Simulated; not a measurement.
# VF2, a composed functional: a self-consistent calculation at fixed positions

Program: an electronic-structure code (development build), plane waves with its own PAW datasets. The cell is a known structure type with other elements put in, at an estimated volume. It was generated, and needn't be a real material.

## Input

Lengths are in Å, energies in eV and positions fractional. Keys for the starting density, mixing and convergence are left out.

```yaml
crystal:
  lattice:
    - [2.9049642, 0.0, 0.0]
    - [-1.4524821, 2.51577556, 0.0]
    - [0.0, 0.0, 5.04376486]
  atoms:
    - { symbol: V, position: [0.0, 0.0, 0.0], spin: 2.0 }
    - { symbol: F, position: [0.33333, 0.66667, 0.2491] }
    - { symbol: F, position: [0.66667, 0.33333, 0.7509] }
kpoints:
  mp_grid: { grid: [4, 4, 2], shift: [0, 0, 0] }
magnetization:
  spin_polarized: true
scf:
  occupations: { method: fermi_dirac }
hamiltonian:
  pseudopotentials: { kind: paw }
  xc: { preset: r2scan0, exx: 0.252 }
basis:
  ecutwfc: 500
```

## Result

The hybrid ran on the mesh above. Its free energy and density were then corrected to a 7×7×4 mesh, by adding the change that an r2SCAN run showed between the two meshes.

- Free energy: -4537.3492 eV per cell, -1512.4497 eV per atom (its zero depends on the PAW datasets)
- Valence electrons: 27
- k-points at the start of the run: 8
- Spin: collinear
- Total spin moment of the cell: about 3.0 μB

Electrons near each atom are the smooth valence density's integral over a sphere (radii in Å: V 1.40, F 0.96). The spheres may overlap, only waves up to 11 Å⁻¹ are summed, and the values aren't ionic charges. The spin moments are the program's own, from other spheres that don't overlap.

| Atom | Electrons | Spin moment, μB |
|---|---|---|
| V 1 | 12.32 | 2.30 |
| F 2 | 6.78 | 0.05 |
| F 3 | 6.78 | 0.05 |

Long-wave Fourier components of the smooth valence density, as its integral over the cell times exp(-iG·r), in electrons:

| h k l | d, Å | Re | Im |
|---|---|---|---|
| 0 0 1 | 5.044 | 10.7 | 0.00 |
| 0 0 2 | 2.522 | -2.40 | 0.00 |
| 0 1 0 | 2.516 | 2.40 | 0.00 |
| 1 0 0 | 2.516 | 2.40 | 0.00 |
| 1 -1 0 | 2.516 | 2.40 | 0.00 |
| 0 1 1 | 2.251 | 14.4 | 0.00 |
| 0 1 -1 | 2.251 | -1.19 | 0.00 |
| 1 0 1 | 2.251 | -1.19 | 0.00 |
| 1 0 -1 | 2.251 | 14.4 | 0.00 |
| 1 -1 1 | 2.251 | 14.4 | 0.00 |
| 1 -1 -1 | 2.251 | -1.19 | 0.00 |
| 0 1 2 | 1.781 | 8.67 | 0.00 |
| 0 1 -2 | 1.781 | 8.45 | 0.00 |
| 1 0 2 | 1.781 | 8.45 | 0.00 |

This state isn't known to be the ground state. A hybrid can settle in a wrong state on a partly filled d or f shell, so these values are doubtful.
